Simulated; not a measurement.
# SbCl2, PBE: a self-consistent calculation at fixed positions

Program: an electronic-structure code (development build), plane waves with its own PAW datasets. The system is an isolated atom, molecule or cluster in a periodic box.

## Input

Lengths are in Å, energies in eV and positions fractional. Keys for the starting density, mixing and convergence are left out.

```yaml
crystal:
  lattice:
    - [11.435495, 0.0, 0.0]
    - [0.0, 12.375679, 0.0]
    - [0.0, 0.0, 9.461949]
  atoms:
    - { symbol: Sb, position: [0.502037248, 0.497997828, 0.499553076] }
    - { symbol: Cl, position: [0.38451983, 0.644692249, 0.4647219] }
    - { symbol: Cl, position: [0.61548017, 0.355307751, 0.5352781] }
kpoints:
  mp_grid: { grid: [1, 1, 1], shift: [0.0, 0.0, 0.0] }
magnetization:
  spin_polarized: true
scf:
  occupations: { method: fermi_dirac }
hamiltonian:
  pseudopotentials: { kind: paw }
  xc: pbe
basis:
  ecutwfc: 420
```

## Result

- Free energy: -8642.7297 eV per cell, -2880.9099 eV per atom (its zero depends on the PAW datasets)
- Energy extrapolated to zero smearing: -8642.6596 eV per cell
- Valence electrons: 29
- k-points at the start of the run: 1
- Spin: collinear
- Total spin moment of the cell: about -1.0 μB

Electrons near each atom are the smooth valence density's integral over a sphere (radii in Å: Sb 1.40, Cl 1.28). The spheres may overlap, only waves up to 11 Å⁻¹ are summed, and the values aren't ionic charges. The spin moments are the program's own, from other spheres that don't overlap.

| Atom | Electrons | Spin moment, μB |
|---|---|---|
| Sb 1 | 13.14 | -0.15 |
| Cl 2 | 6.25 | -0.05 |
| Cl 3 | 6.29 | -0.06 |

Long-wave Fourier components of the smooth valence density, as its integral over the cell times exp(-iG·r), in electrons:

| h k l | d, Å | Re | Im |
|---|---|---|---|
| 0 1 0 | 12.376 | -22.5 | -0.15 |
| 1 0 0 | 11.435 | -24.2 | 0.15 |
| 0 0 1 | 9.462 | -26.7 | -0.05 |
| 1 1 0 | 8.399 | 26.3 | -0.01 |
| 1 -1 0 | 8.399 | 12.6 | -0.31 |
| 0 1 1 | 7.517 | 23.1 | 0.19 |
| 0 1 -1 | 7.517 | 18.7 | 0.10 |
| 1 0 1 | 7.290 | 20.6 | -0.11 |
| 1 0 -1 | 7.290 | 24.3 | -0.19 |
| 1 1 1 | 6.281 | -24.8 | -0.03 |
| 1 1 -1 | 6.281 | -23.9 | 0.05 |
| 1 -1 1 | 6.281 | -9.28 | 0.26 |
| 1 -1 -1 | 6.281 | -14.6 | 0.34 |
| 0 2 0 | 6.188 | 9.70 | 0.29 |

This state isn't known to be the ground state.
